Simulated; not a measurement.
# O6CoReSc2, PBE: a self-consistent calculation at fixed positions

Program: an electronic-structure code (development build), plane waves with its own PAW datasets. The cell is a known structure type with other elements put in, then strained and with its atoms displaced. It was generated, and needn't be a real material.

## Input

Lengths are in Å, energies in eV and positions fractional. Keys for the starting density, mixing and convergence are left out.

```yaml
crystal:
  lattice:
    - [-0.000208, 5.135801, 0.013055]
    - [5.118718, -0.000208, -0.006096]
    - [2.563611, 2.558466, -3.655381]
  atoms:
    - { symbol: O, position: [0.230396, 0.310649, 0.97491] }
    - { symbol: O, position: [0.26762, 0.759475, 0.039119] }
    - { symbol: O, position: [0.80352, 0.685332, 0.994094] }
    - { symbol: O, position: [0.711464, 0.228661, 0.989621] }
    - { symbol: Co, position: [0.996008, 0.002208, 0.997522] }
    - { symbol: Re, position: [0.492891, 0.515203, 0.005514] }
    - { symbol: Sc, position: [0.737953, 0.274443, 0.500123] }
    - { symbol: Sc, position: [0.234192, 0.733434, 0.529356] }
    - { symbol: O, position: [0.261146, 0.273649, 0.472717] }
    - { symbol: O, position: [0.743143, 0.727803, 0.513946] }
kpoints:
  mp_grid: { grid: [4, 4, 5], shift: [0.5, 0.5, 0.5] }
magnetization:
  spin_polarized: false
scf:
  occupations: { method: fermi_dirac }
  lower_state_search: "off"
hamiltonian:
  pseudopotentials: { kind: paw }
  xc: pbe
basis:
  ecutwfc: 420
```

## Result

- Free energy: -23669.3074 eV per cell, -2366.9307 eV per atom (its zero depends on the PAW datasets)
- Energy extrapolated to zero smearing: -23669.1843 eV per cell
- Valence electrons: 90
- k-points at the start of the run: 40
- Spin: not polarised

Electrons near each atom are the smooth valence density's integral over a sphere (radii in Å: O 0.95, Co 1.39, Re 1.40, Sc 1.40). The spheres may overlap, only waves up to 11 Å⁻¹ are summed, and the values aren't ionic charges.

| Atom | Electrons |
|---|---|
| O 1 | 5.89 |
| O 2 | 5.98 |
| O 3 | 5.95 |
| O 4 | 5.87 |
| Co 5 | 18.13 |
| Re 6 | 16.83 |
| Sc 7 | 9.54 |
| Sc 8 | 9.60 |
| O 9 | 5.98 |
| O 10 | 5.89 |

Long-wave Fourier components of the smooth valence density, as its integral over the cell times exp(-iG·r), in electrons:

| h k l | d, Å | Re | Im |
|---|---|---|---|
| 1 0 0 | 4.214 | 3.84 | -0.42 |
| 0 1 1 | 4.199 | 3.78 | 0.75 |
| 1 0 1 | 4.194 | 3.80 | 0.51 |
| 0 1 0 | 4.190 | -2.82 | 0.85 |
| 0 0 1 | 3.659 | 18.7 | 0.93 |
| 1 -1 0 | 3.626 | 16.8 | -1.07 |
| 1 1 1 | 3.625 | 17.7 | 0.32 |
| 1 -1 -1 | 2.582 | 19.8 | 1.74 |
| 1 1 0 | 2.578 | 21.2 | 2.18 |
| 1 1 2 | 2.573 | 19.9 | -3.57 |
| 1 -1 1 | 2.569 | 19.6 | 1.68 |
| 2 0 1 | 2.568 | 23.4 | 2.67 |
| 0 2 1 | 2.559 | 23.2 | -3.57 |
| 1 0 -1 | 2.208 | 6.23 | -0.86 |

This state isn't known to be the ground state.
